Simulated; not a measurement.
# GeFe2, r2SCAN +U: a self-consistent calculation at fixed positions

Program: an electronic-structure code (development build), plane waves with its own PAW datasets. The cell is a known structure type with other elements put in, then strained and with its atoms displaced. It was generated, and needn't be a real material.

## Input

Lengths are in Å, energies in eV and positions fractional. Keys for the starting density, mixing and convergence are left out.

```yaml
crystal:
  lattice:
    - [0.012912, 3.018659, 3.04731]
    - [3.07154, 0.068536, 2.991686]
    - [3.037571, 2.929066, 0.102505]
  atoms:
    - { symbol: Ge, position: [0.995543, 0.037025, 0.982305] }
    - { symbol: Fe, position: [0.246424, 0.242341, 0.25873] }
    - { symbol: Fe, position: [0.736512, 0.669603, 0.789472] }
kpoints:
  mp_grid: { grid: [5, 5, 5], shift: [0.0, 0.5, 0.5] }
magnetization:
  spin_polarized: false
scf:
  occupations: { method: fermi_dirac }
  lower_state_search: "off"
hamiltonian:
  pseudopotentials: { kind: paw }
  xc: r2scan
  hubbard: { projectors: atomic, sites: [{ species: Fe, l: d, u_eff: 5.25 }] }
basis:
  ecutwfc: 500
```

## Result

- Free energy: -13263.1858 eV per cell, -4421.0619 eV per atom (its zero depends on the PAW datasets)
- Energy extrapolated to zero smearing: -13263.1598 eV per cell
- Valence electrons: 46
- k-points at the start of the run: 63
- Spin: not polarised

Electrons near each atom are the smooth valence density's integral over a sphere (radii in Å: Ge 1.40, Fe 1.40). The spheres may overlap, only waves up to 11 Å⁻¹ are summed, and the values aren't ionic charges.

| Atom | Electrons |
|---|---|
| Ge 1 | 13.25 |
| Fe 2 | 15.40 |
| Fe 3 | 15.56 |

Eigenvalues of the Hubbard occupation matrices (for one spin):

- Fe 2 3d: 0.08 0.61 0.95 0.96 0.97
- Fe 3 3d: 0.07 0.77 0.89 0.92 0.97

Long-wave Fourier components of the smooth valence density, as its integral over the cell times exp(-iG·r), in electrons:

| h k l | d, Å | Re | Im |
|---|---|---|---|
| 1 1 1 | 3.518 | 14.5 | -0.33 |
| 1 0 0 | 3.498 | 9.72 | 0.30 |
| 0 1 0 | 3.408 | 4.63 | -3.97 |
| 0 0 1 | 3.357 | 12.5 | 0.86 |
| 0 1 1 | 3.048 | -12.9 | -4.06 |
| 1 1 0 | 2.965 | -11.5 | -9.14 |
| 1 0 1 | 2.936 | -13.0 | 3.56 |
| 2 1 1 | 2.144 | 25.1 | 3.64 |
| 1 2 1 | 2.142 | 22.1 | 4.85 |
| 1 -1 0 | 2.123 | 24.3 | -1.88 |
| 1 0 -1 | 2.108 | 24.8 | 2.98 |
| 1 1 2 | 2.107 | 25.3 | 0.63 |
| 0 1 -1 | 2.033 | 21.6 | 4.18 |
| 1 2 2 | 1.840 | 2.20 | -2.66 |

This state isn't known to be the ground state.
